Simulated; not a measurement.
# Cl12Mo2Fe2, r2SCAN: a self-consistent calculation at fixed positions

Program: an electronic-structure code (development build), plane waves with its own PAW datasets. The cell is a known structure type with other elements put in, then strained and with its atoms displaced. It was generated, and needn't be a real material.

## Input

Lengths are in Å, energies in eV and positions fractional. Keys for the starting density, mixing and convergence are left out.

```yaml
crystal:
  lattice:
    - [3.130631, 5.433842, 0.106205]
    - [-3.282653, 5.521612, -0.079099]
    - [0.347895, 0.029382, 11.206874]
  atoms:
    - { symbol: Cl, position: [0.348753, 0.940584, 0.626746] }
    - { symbol: Cl, position: [0.703079, 0.333532, 0.622203] }
    - { symbol: Cl, position: [0.973659, 0.658623, 0.634625] }
    - { symbol: Cl, position: [0.670652, 0.986067, 0.864541] }
    - { symbol: Cl, position: [0.924092, 0.354609, 0.867882] }
    - { symbol: Cl, position: [0.358987, 0.636742, 0.881096] }
    - { symbol: Cl, position: [0.633266, 0.052073, 0.362594] }
    - { symbol: Cl, position: [0.340798, 0.66295, 0.368619] }
    - { symbol: Cl, position: [0.019315, 0.346775, 0.36746] }
    - { symbol: Cl, position: [0.300783, 0.037251, 0.128709] }
    - { symbol: Cl, position: [0.017628, 0.66366, 0.1321] }
    - { symbol: Cl, position: [0.680487, 0.289458, 0.123002] }
    - { symbol: Mo, position: [0.669319, 0.643612, 0.748436] }
    - { symbol: Mo, position: [0.335649, 0.306904, 0.265997] }
    - { symbol: Fe, position: [0.975126, 0.026649, 0.733068] }
    - { symbol: Fe, position: [0.9947, 0.979597, 0.24537] }
kpoints:
  mp_grid: { grid: [4, 3, 2], shift: [0.0, 0.5, 0.0] }
magnetization:
  spin_polarized: false
scf:
  occupations: { method: fermi_dirac, width: 0.0161 }
  lower_state_search: "off"
hamiltonian:
  pseudopotentials: { kind: paw }
  xc: r2scan
basis:
  ecutwfc: 500
```

## Result

- Free energy: -31919.7134 eV per cell, -1994.9821 eV per atom (its zero depends on the PAW datasets)
- Energy extrapolated to zero smearing: -31919.6983 eV per cell
- Valence electrons: 144
- k-points at the start of the run: 14
- Spin: not polarised

Electrons near each atom are the smooth valence density's integral over a sphere (radii in Å: Cl 1.28, Mo 1.40, Fe 1.40). The spheres may overlap, only waves up to 11 Å⁻¹ are summed, and the values aren't ionic charges.

| Atom | Electrons |
|---|---|
| Cl 1 | 6.24 |
| Cl 2 | 6.29 |
| Cl 3 | 6.25 |
| Cl 4 | 6.19 |
| Cl 5 | 6.28 |
| Cl 6 | 6.17 |
| Cl 7 | 6.37 |
| Cl 8 | 6.18 |
| Cl 9 | 6.34 |
| Cl 10 | 6.21 |
| Cl 11 | 6.20 |
| Cl 12 | 6.18 |
| Mo 13 | 12.61 |
| Mo 14 | 12.75 |
| Fe 15 | 15.24 |
| Fe 16 | 15.24 |

Long-wave Fourier components of the smooth valence density, as its integral over the cell times exp(-iG·r), in electrons:

| h k l | d, Å | Re | Im |
|---|---|---|---|
| 0 0 1 | 11.192 | -2.09 | -0.46 |
| 0 0 2 | 5.596 | -54.4 | -2.03 |
| 0 1 0 | 5.596 | 15.2 | -3.56 |
| 1 1 0 | 5.476 | 18.4 | -0.51 |
| 1 0 0 | 5.462 | 16.3 | 5.62 |
| 0 1 -1 | 5.106 | 18.5 | 4.77 |
| 1 0 1 | 5.017 | -25.6 | 1.45 |
| 1 1 1 | 4.931 | 25.3 | 4.89 |
| 0 1 1 | 4.909 | -18.1 | -4.45 |
| 1 1 -1 | 4.907 | -23.3 | -2.26 |
| 1 0 -1 | 4.806 | 24.9 | 2.07 |
| 0 1 -2 | 4.058 | -19.3 | 8.20 |
| 1 0 2 | 4.019 | -15.3 | -11.6 |
| 1 1 2 | 3.926 | -16.4 | -5.37 |

This state isn't known to be the ground state.
